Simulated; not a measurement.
# Sr2S2Cu2Se2, r2SCAN: a self-consistent calculation at fixed positions

Program: an electronic-structure code (development build), plane waves with its own PAW datasets. The cell is a known structure type with other elements put in, then strained and with its atoms displaced. It was generated, and needn't be a real material.

## Input

Lengths are in Å, energies in eV and positions fractional. Keys for the starting density, mixing and convergence are left out.

```yaml
crystal:
  lattice:
    - [4.250793, 0.020154, -0.002376]
    - [0.020154, 4.219207, -0.006734]
    - [-0.0052, -0.014739, 9.18301]
  atoms:
    - { symbol: Sr, position: [0.286173, 0.250812, 0.169595] }
    - { symbol: Sr, position: [0.706292, 0.737153, 0.821327] }
    - { symbol: S, position: [0.246068, 0.28335, 0.653666] }
    - { symbol: S, position: [0.760492, 0.745893, 0.324406] }
    - { symbol: Cu, position: [0.213678, 0.789665, 0.004553] }
    - { symbol: Cu, position: [0.772124, 0.26415, 0.005662] }
    - { symbol: Se, position: [0.240443, 0.718048, 0.484944] }
    - { symbol: Se, position: [0.733578, 0.239845, 0.501461] }
kpoints:
  mp_grid: { grid: [4, 4, 2], shift: [0.5, 0.0, 0.0] }
magnetization:
  spin_polarized: false
scf:
  occupations: { method: gaussian, width: 0.0366 }
  lower_state_search: "off"
hamiltonian:
  pseudopotentials: { kind: paw }
  xc: r2scan
basis:
  ecutwfc: 500
```

## Result

- Free energy: -33136.2645 eV per cell, -4142.0331 eV per atom (its zero depends on the PAW datasets)
- Energy extrapolated to zero smearing: -33136.2618 eV per cell
- Valence electrons: 102
- k-points at the start of the run: 16
- Spin: not polarised

Electrons near each atom are the smooth valence density's integral over a sphere (radii in Å: Sr 1.40, S 1.32, Cu 1.40, Se 1.40). The spheres may overlap, only waves up to 11 Å⁻¹ are summed, and the values aren't ionic charges.

| Atom | Electrons |
|---|---|
| Sr 1 | 8.27 |
| Sr 2 | 8.19 |
| S 3 | 5.31 |
| S 4 | 5.27 |
| Cu 5 | 18.58 |
| Cu 6 | 18.57 |
| Se 7 | 14.96 |
| Se 8 | 14.94 |

Long-wave Fourier components of the smooth valence density, as its integral over the cell times exp(-iG·r), in electrons:

| h k l | d, Å | Re | Im |
|---|---|---|---|
| 0 0 1 | 9.183 | 9.07 | -2.66 |
| 0 0 2 | 4.591 | 48.1 | -0.89 |
| 1 0 0 | 4.251 | 2.60 | 0.18 |
| 0 1 0 | 4.219 | -0.65 | -0.61 |
| 1 0 -1 | 3.859 | 9.95 | 1.01 |
| 1 0 1 | 3.856 | -0.18 | -0.37 |
| 0 1 -1 | 3.838 | 7.57 | 0.69 |
| 0 1 1 | 3.829 | 1.31 | -0.83 |
| 1 0 -2 | 3.121 | 16.0 | -0.42 |
| 1 0 2 | 3.118 | -3.69 | -0.92 |
| 0 1 -2 | 3.112 | 16.4 | -1.46 |
| 0 1 2 | 3.102 | -13.4 | -2.35 |
| 0 0 3 | 3.061 | 3.83 | -5.19 |
| 1 1 0 | 3.009 | 35.9 | 1.12 |

This state isn't known to be the ground state.
